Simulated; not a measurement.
# Ni2Sb4, r2SCAN0: a self-consistent calculation at fixed positions

Program: an electronic-structure code (development build), plane waves with its own PAW datasets. The cell is a known structure type with other elements put in, at an estimated volume. It was generated, and needn't be a real material.

## Input

Lengths are in Å, energies in eV and positions fractional. Keys for the starting density, mixing and convergence are left out.

```yaml
crystal:
  lattice:
    - [5.764369, 0.0, 0.0]
    - [0.0, 6.4609, 0.0]
    - [0.0, 0.0, 3.159789]
  atoms:
    - { symbol: Ni, position: [0.0, 0.0, 0.0] }
    - { symbol: Ni, position: [0.5, 0.5, 0.5] }
    - { symbol: Sb, position: [0.188, 0.357, 0.0] }
    - { symbol: Sb, position: [0.812, 0.643, 0.0] }
    - { symbol: Sb, position: [0.688, 0.143, 0.5] }
    - { symbol: Sb, position: [0.312, 0.857, 0.5] }
kpoints:
  mp_grid: { grid: [2, 2, 4], shift: [0, 0, 0] }
magnetization:
  spin_polarized: false
scf:
  occupations: { method: fermi_dirac }
hamiltonian:
  pseudopotentials: { kind: paw }
  xc: r2scan0
basis:
  ecutwfc: 500
```

## Result

The hybrid ran on the mesh above. Its free energy and density were then corrected to a 3×3×6 mesh, by adding the change that an r2SCAN run showed between the two meshes.

- Free energy: -37681.3268 eV per cell, -6280.2211 eV per atom (its zero depends on the PAW datasets)
- Valence electrons: 96
- k-points at the start of the run: 12
- Spin: not polarised

Electrons near each atom are the smooth valence density's integral over a sphere (radii in Å: Ni 1.38, Sb 1.40). The spheres may overlap, only waves up to 11 Å⁻¹ are summed, and the values aren't ionic charges.

| Atom | Electrons |
|---|---|
| Ni 1 | 17.97 |
| Ni 2 | 17.97 |
| Sb 3 | 13.21 |
| Sb 4 | 13.21 |
| Sb 5 | 13.21 |
| Sb 6 | 13.21 |

Long-wave Fourier components of the smooth valence density, as its integral over the cell times exp(-iG·r), in electrons:

| h k l | d, Å | Re | Im |
|---|---|---|---|
| 1 1 0 | 4.301 | 20.6 | 0.00 |
| 1 -1 0 | 4.301 | 20.6 | 0.00 |
| 0 2 0 | 3.230 | 20.0 | 0.00 |
| 2 0 0 | 2.882 | 2.53 | 0.00 |
| 0 1 1 | 2.838 | 5.58 | 0.00 |
| 0 1 -1 | 2.838 | 5.58 | 0.00 |
| 1 2 0 | 2.818 | 30.2 | 0.00 |
| 1 -2 0 | 2.818 | -30.2 | 0.00 |
| 1 0 1 | 2.771 | 38.9 | 0.00 |
| 1 0 -1 | 2.771 | 38.9 | 0.00 |
| 2 1 0 | 2.632 | -17.4 | 0.00 |
| 2 -1 0 | 2.632 | 17.4 | 0.00 |
| 1 1 1 | 2.546 | -22.1 | 0.00 |
| 1 1 -1 | 2.546 | -22.1 | 0.00 |

This state isn't known to be the ground state.
